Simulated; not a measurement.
# Br4S4, revPBE: a self-consistent calculation at fixed positions

Program: an electronic-structure code (development build), plane waves with its own PAW datasets. The cell is strained, with displaced atoms. It was generated, and needn't be a real material.

## Input

Lengths are in Å, energies in eV and positions fractional. Keys for the starting density, mixing and convergence are left out.

```yaml
crystal:
  lattice:
    - [-13.21686, 0.197498, 0.056826]
    - [0.038642, -3.403402, 2.558197]
    - [-0.060736, 3.523149, 2.713172]
  atoms:
    - { symbol: Br, position: [0.835212, 0.944081, 0.080653] }
    - { symbol: Br, position: [0.165901, 0.076381, 0.923013] }
    - { symbol: Br, position: [0.661992, 0.435183, 0.558502] }
    - { symbol: Br, position: [0.33411, 0.584183, 0.465709] }
    - { symbol: S, position: [0.959008, 0.169681, 0.412992] }
    - { symbol: S, position: [0.053829, 0.41169, 0.206183] }
    - { symbol: S, position: [0.543352, 0.725006, 0.920222] }
    - { symbol: S, position: [0.450179, 0.914925, 0.683043] }
kpoints:
  mp_grid: { grid: [2, 5, 4], shift: [0.5, 0.0, 0.5] }
magnetization:
  spin_polarized: false
scf:
  occupations: { method: fermi_dirac }
  lower_state_search: "off"
hamiltonian:
  pseudopotentials: { kind: paw }
  xc: revpbe
basis:
  ecutwfc: 420
```

## Result

- Free energy: -14768.8376 eV per cell, -1846.1047 eV per atom (its zero depends on the PAW datasets)
- Energy extrapolated to zero smearing: -14768.8375 eV per cell
- Valence electrons: 52
- k-points at the start of the run: 20
- Spin: not polarised

Electrons near each atom are the smooth valence density's integral over a sphere (radii in Å: Br 1.40, S 1.32). The spheres may overlap, only waves up to 11 Å⁻¹ are summed, and the values aren't ionic charges.

| Atom | Electrons |
|---|---|
| Br 1 | 6.05 |
| Br 2 | 6.12 |
| Br 3 | 6.01 |
| Br 4 | 6.17 |
| S 5 | 5.45 |
| S 6 | 5.51 |
| S 7 | 5.41 |
| S 8 | 5.58 |

Long-wave Fourier components of the smooth valence density, as its integral over the cell times exp(-iG·r), in electrons:

| h k l | d, Å | Re | Im |
|---|---|---|---|
| 1 0 0 | 13.212 | -0.12 | -0.74 |
| 2 0 0 | 6.606 | 5.43 | -0.45 |
| 3 0 0 | 4.404 | -0.14 | -0.48 |
| 0 0 1 | 4.285 | -1.09 | 0.25 |
| 1 0 1 | 4.105 | 5.48 | -10.3 |
| 0 1 0 | 4.103 | 1.42 | 0.28 |
| 1 0 -1 | 4.047 | 2.87 | 10.7 |
| 1 -1 0 | 3.931 | 3.81 | 10.6 |
| 1 1 0 | 3.906 | 4.01 | -9.87 |
| 2 0 1 | 3.635 | 2.75 | -4.46 |
| 2 0 -1 | 3.556 | -3.06 | -3.60 |
| 2 -1 0 | 3.503 | 5.21 | 4.27 |
| 2 1 0 | 3.468 | -3.50 | 4.69 |
| 0 1 -1 | 3.459 | 11.7 | -0.22 |

This state isn't known to be the ground state.
